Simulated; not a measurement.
# Zn2, PBE: a self-consistent calculation at fixed positions

Program: an electronic-structure code (development build), plane waves with its own PAW datasets. The system is an isolated atom, molecule or cluster in a periodic box.

## Input

Lengths are in Å, energies in eV and positions fractional. Keys for the starting density, mixing and convergence are left out.

```yaml
crystal:
  lattice:
    - [9.804373, 0.0, 0.0]
    - [0.0, 8.938781, 0.0]
    - [0.0, 0.0, 12.06549]
  atoms:
    - { symbol: Zn, position: [0.673053, 0.206915, 0.79212] }
    - { symbol: Zn, position: [0.6068, 0.251149, 0.594574] }
kpoints:
  mp_grid: { grid: [1, 1, 1], shift: [0.0, 0.0, 0.0] }
magnetization:
  spin_polarized: false
scf:
  occupations: { method: fermi_dirac }
  lower_state_search: "off"
hamiltonian:
  pseudopotentials: { kind: paw }
  xc: pbe
basis:
  ecutwfc: 420
```

## Result

- Free energy: -6635.7320 eV per cell, -3317.8660 eV per atom (its zero depends on the PAW datasets)
- Energy extrapolated to zero smearing: -6635.7320 eV per cell
- Valence electrons: 24
- k-points at the start of the run: 1
- Spin: not polarised

Electrons near each atom are the smooth valence density's integral over a sphere (radii in Å: Zn 1.40). The spheres may overlap, only waves up to 11 Å⁻¹ are summed, and the values aren't ionic charges.

| Atom | Electrons |
|---|---|
| Zn 1 | 10.93 |
| Zn 2 | 10.93 |

Long-wave Fourier components of the smooth valence density, as its integral over the cell times exp(-iG·r), in electrons:

| h k l | d, Å | Re | Im |
|---|---|---|---|
| 0 0 1 | 12.066 | -6.59 | 17.7 |
| 1 0 0 | 9.804 | -14.4 | 17.3 |
| 0 1 0 | 8.939 | 2.97 | -22.4 |
| 1 0 1 | 7.609 | -7.52 | -13.0 |
| 1 0 -1 | 7.609 | 19.4 | 6.76 |
| 0 1 1 | 7.182 | 17.4 | 9.22 |
| 0 1 -1 | 7.182 | -15.6 | 3.57 |
| 1 1 0 | 6.606 | 14.9 | 16.1 |
| 1 -1 0 | 6.606 | -17.5 | -11.0 |
| 0 0 2 | 6.033 | -5.19 | -4.48 |
| 1 1 1 | 5.794 | -15.2 | 6.29 |
| 1 1 -1 | 5.794 | 8.21 | -16.3 |
| 1 -1 1 | 5.794 | 9.57 | -7.35 |
| 1 -1 -1 | 5.794 | -4.18 | 20.2 |

This state isn't known to be the ground state.
